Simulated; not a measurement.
# Tb2Cu2Sb4, LDA: a self-consistent calculation at fixed positions

Program: an electronic-structure code (development build), plane waves with its own PAW datasets. The cell matches entry 1526718 of the Crystallography Open Database, at 1.019 times its volume per atom.

## Input

Lengths are in Å, energies in eV and positions fractional. Keys for the starting density, mixing and convergence are left out.

```yaml
crystal:
  lattice:
    - [4.27988609, 0.0, 0.0]
    - [0.0, 4.27988609, 0.0]
    - [0.0, 0.0, 9.94272138]
  atoms:
    - { symbol: Tb, position: [0.25, 0.25, 0.7448] }
    - { symbol: Tb, position: [0.75, 0.75, 0.2552] }
    - { symbol: Cu, position: [0.75, 0.25, 0.0] }
    - { symbol: Cu, position: [0.25, 0.75, 0.0] }
    - { symbol: Sb, position: [0.75, 0.25, 0.5] }
    - { symbol: Sb, position: [0.25, 0.75, 0.5] }
    - { symbol: Sb, position: [0.25, 0.25, 0.1645] }
    - { symbol: Sb, position: [0.75, 0.75, 0.8355] }
kpoints:
  mp_grid: { grid: [4, 4, 2], shift: [0.0, 0.0, 0.5] }
magnetization:
  spin_polarized: false
scf:
  occupations: { method: fermi_dirac }
  lower_state_search: "off"
hamiltonian:
  pseudopotentials: { kind: paw }
  xc: lda
basis:
  ecutwfc: 420
```

## Result

- Free energy: -57918.1345 eV per cell, -7239.7668 eV per atom (its zero depends on the PAW datasets)
- Energy extrapolated to zero smearing: -57917.3103 eV per cell
- Valence electrons: 136
- k-points at the start of the run: 6
- Spin: not polarised

Electrons near each atom are the smooth valence density's integral over a sphere (radii in Å: Tb 1.40, Cu 1.40, Sb 1.40). The spheres may overlap, only waves up to 11 Å⁻¹ are summed, and the values aren't ionic charges.

| Atom | Electrons |
|---|---|
| Tb 1 | 16.92 |
| Tb 2 | 16.92 |
| Cu 3 | 18.50 |
| Cu 4 | 18.50 |
| Sb 5 | 13.18 |
| Sb 6 | 13.18 |
| Sb 7 | 13.27 |
| Sb 8 | 13.27 |

Long-wave Fourier components of the smooth valence density, as its integral over the cell times exp(-iG·r), in electrons:

| h k l | d, Å | Re | Im |
|---|---|---|---|
| 0 0 1 | 9.943 | 22.0 | 0.00 |
| 0 0 2 | 4.971 | 16.0 | 0.00 |
| 0 1 1 | 3.931 | 9.17 | 0.00 |
| 0 1 -1 | 3.931 | -9.17 | 0.00 |
| 1 0 1 | 3.931 | 9.17 | 0.00 |
| 1 0 -1 | 3.931 | -9.17 | 0.00 |
| 0 0 3 | 3.314 | -5.44 | 0.00 |
| 0 1 2 | 3.244 | -18.3 | 0.00 |
| 0 1 -2 | 3.244 | 18.3 | 0.00 |
| 1 0 2 | 3.244 | -18.3 | 0.00 |
| 1 0 -2 | 3.244 | 18.3 | 0.00 |
| 1 1 0 | 3.026 | 5.92 | 0.00 |
| 1 -1 0 | 3.026 | -5.92 | 0.00 |
| 1 1 1 | 2.895 | 3.33 | 0.00 |

This state isn't known to be the ground state.
